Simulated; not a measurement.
# LaCu2, PBE: a self-consistent calculation at fixed positions

Program: an electronic-structure code (development build), plane waves with its own PAW datasets. The cell is strained, with displaced atoms. It was generated, and needn't be a real material.

## Input

Lengths are in Å, energies in eV and positions fractional. Keys for the starting density, mixing and convergence are left out.

```yaml
crystal:
  lattice:
    - [2.247095, 3.749142, 0.018814]
    - [-2.26762, 3.760992, 0.129108]
    - [-0.096942, 0.075064, 3.814327]
  atoms:
    - { symbol: La, position: [0.999348, 0.005867, 0.001701] }
    - { symbol: Cu, position: [0.329543, 0.333398, 0.504286] }
    - { symbol: Cu, position: [0.667983, 0.654006, 0.509101] }
kpoints:
  mp_grid: { grid: [5, 5, 5], shift: [0.5, 0.0, 0.5] }
magnetization:
  spin_polarized: false
scf:
  occupations: { method: fermi_dirac }
  lower_state_search: "off"
hamiltonian:
  pseudopotentials: { kind: paw }
  xc: pbe
basis:
  ecutwfc: 420
```

## Result

- Free energy: -19501.0822 eV per cell, -6500.3607 eV per atom (its zero depends on the PAW datasets)
- Energy extrapolated to zero smearing: -19501.0466 eV per cell
- Valence electrons: 49
- k-points at the start of the run: 63
- Spin: not polarised

Electrons near each atom are the smooth valence density's integral over a sphere (radii in Å: La 1.40, Cu 1.40). The spheres may overlap, only waves up to 11 Å⁻¹ are summed, and the values aren't ionic charges.

| Atom | Electrons |
|---|---|
| La 1 | 8.23 |
| Cu 2 | 18.51 |
| Cu 3 | 18.50 |

Long-wave Fourier components of the smooth valence density, as its integral over the cell times exp(-iG·r), in electrons:

| h k l | d, Å | Re | Im |
|---|---|---|---|
| 0 1 0 | 3.873 | -11.4 | -0.90 |
| 1 0 0 | 3.860 | -9.90 | -0.10 |
| 0 0 1 | 3.809 | -26.3 | 1.29 |
| 1 1 0 | 3.753 | -9.73 | -0.91 |
| 0 1 1 | 2.805 | 18.2 | -0.20 |
| 1 0 -1 | 2.742 | 17.2 | 0.74 |
| 1 1 1 | 2.727 | 17.0 | -0.07 |
| 1 0 1 | 2.681 | 16.2 | -0.47 |
| 0 1 -1 | 2.634 | 18.0 | 1.14 |
| 1 1 -1 | 2.622 | 15.7 | 1.07 |
| 1 -1 0 | 2.255 | 26.8 | -0.70 |
| 1 2 0 | 2.192 | 26.0 | 1.97 |
| 2 1 0 | 2.184 | 26.1 | 1.28 |
| 1 -1 -1 | 1.984 | -21.1 | -0.15 |

This state isn't known to be the ground state.
